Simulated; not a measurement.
# NiCl2, a composed functional: a self-consistent calculation at fixed positions

Program: an electronic-structure code (development build), plane waves with its own PAW datasets. The cell is a known structure type with other elements put in, at an estimated volume. It was generated, and needn't be a real material.

## Input

Lengths are in Å, energies in eV and positions fractional. Keys for the starting density, mixing and convergence are left out.

```yaml
crystal:
  lattice:
    - [3.643488, 0.0, 0.0]
    - [-1.821744, 3.155356, 0.0]
    - [0.0, 0.0, 5.903976]
  atoms:
    - { symbol: Ni, position: [0.0, 0.0, 0.0] }
    - { symbol: Cl, position: [0.33333, 0.66667, 0.25] }
    - { symbol: Cl, position: [0.66667, 0.33333, 0.75] }
kpoints:
  mp_grid: { grid: [6, 6, 3], shift: [0.0, 0.0, 0.5] }
magnetization:
  spin_polarized: false
scf:
  occupations: { method: fermi_dirac }
  lower_state_search: "off"
hamiltonian:
  pseudopotentials: { kind: paw }
  xc: { exchange: pbe, correlation: pbe }
basis:
  ecutwfc: 420
```

## Result

- Free energy: -7999.5237 eV per cell, -2666.5079 eV per atom (its zero depends on the PAW datasets)
- Energy extrapolated to zero smearing: -7999.4046 eV per cell
- Valence electrons: 32
- k-points at the start of the run: 17
- Spin: not polarised

Electrons near each atom are the smooth valence density's integral over a sphere (radii in Å: Ni 1.38, Cl 1.28). The spheres may overlap, only waves up to 11 Å⁻¹ are summed, and the values aren't ionic charges.

| Atom | Electrons |
|---|---|
| Ni 1 | 16.99 |
| Cl 2 | 6.11 |
| Cl 3 | 6.11 |

Long-wave Fourier components of the smooth valence density, as the integral over the cell of the density times exp(-iG·r), in electrons:

| h k l | d, Å | Re | Im |
|---|---|---|---|
| 0 0 1 | 5.904 | 16.4 | 0.00 |
| 1 0 0 | 3.155 | 10.1 | 0.00 |
| 1 -1 0 | 3.155 | 10.1 | 0.00 |
| 0 1 0 | 3.155 | 10.1 | 0.00 |
| 0 0 2 | 2.952 | 6.65 | 0.00 |
| 0 1 1 | 2.783 | 18.3 | 0.00 |
| 0 1 -1 | 2.783 | 7.65 | 0.00 |
| 1 0 1 | 2.783 | 7.65 | 0.00 |
| 1 0 -1 | 2.783 | 18.3 | 0.00 |
| 1 -1 1 | 2.783 | 18.3 | 0.00 |
| 1 -1 -1 | 2.783 | 7.65 | 0.00 |
| 0 1 2 | 2.156 | 12.9 | 0.00 |
| 0 1 -2 | 2.156 | 12.8 | 0.00 |
| 1 0 2 | 2.156 | 12.8 | 0.00 |

This state isn't known to be the ground state. Spin polarisation was switched off, and a magnetic state may lie much lower.
